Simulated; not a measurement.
# Os2O, PBE0: a self-consistent calculation at fixed positions

Program: an electronic-structure code (development build), plane waves with its own PAW datasets. The cell is a known structure type with other elements put in, at an estimated volume. It was generated, and needn't be a real material.

## Input

Lengths are in Å, energies in eV and positions fractional. Keys for the starting density, mixing and convergence are left out.

```yaml
crystal:
  lattice:
    - [0.0, 2.44822377, 2.44822377]
    - [2.44822377, 0.0, 2.44822377]
    - [2.44822377, 2.44822377, 0.0]
  atoms:
    - { symbol: Os, position: [0.25, 0.25, 0.25], spin: 2.0 }
    - { symbol: Os, position: [0.75, 0.75, 0.75], spin: 2.0 }
    - { symbol: O, position: [0.0, 0.0, 0.0] }
kpoints:
  mp_grid: { grid: [6, 6, 6], shift: [0, 0, 0] }
magnetization:
  spin_polarized: true
scf:
  occupations: { method: fermi_dirac }
hamiltonian:
  pseudopotentials: { kind: paw }
  xc: pbe0
basis:
  ecutwfc: 420
```

## Result

- Free energy: -23322.2224 eV per cell, -7774.0741 eV per atom (its zero depends on the PAW datasets)
- Energy extrapolated to zero smearing: -23322.2119 eV per cell
- Valence electrons: 38
- k-points at the start of the run: 16
- Spin: collinear
- Total spin moment of the cell: about -0.4 μB

Electrons near each atom are the smooth valence density's integral over a sphere (radii in Å: Os 1.40, O 0.95). The spheres may overlap, only waves up to 11 Å⁻¹ are summed, and the values aren't ionic charges. The spin moments are the program's own, from other spheres that don't overlap.

| Atom | Electrons | Spin moment, μB |
|---|---|---|
| Os 1 | 16.00 | -0.15 |
| Os 2 | 16.00 | -0.15 |
| O 3 | 5.98 | -0.01 |

Long-wave Fourier components of the smooth valence density, as its integral over the cell times exp(-iG·r), in electrons:

| h k l | d, Å | Re | Im |
|---|---|---|---|
| 0 1 0 | 2.827 | 4.04 | 0.00 |
| 1 0 0 | 2.827 | 4.04 | 0.00 |
| 1 1 1 | 2.827 | 4.04 | 0.00 |
| 0 0 1 | 2.827 | 4.04 | 0.00 |
| 0 1 1 | 2.448 | -10.6 | 0.00 |
| 1 0 1 | 2.448 | -10.6 | 0.00 |
| 1 1 0 | 2.448 | -10.6 | 0.00 |
| 1 1 2 | 1.731 | 9.98 | 0.00 |
| 1 -1 0 | 1.731 | 9.98 | 0.00 |
| 0 1 -1 | 1.731 | 9.98 | 0.00 |
| 1 0 -1 | 1.731 | 9.98 | 0.00 |
| 1 2 1 | 1.731 | 9.98 | 0.00 |
| 2 1 1 | 1.731 | 9.98 | 0.00 |
| 0 1 2 | 1.476 | 1.79 | 0.00 |

This state isn't known to be the ground state.
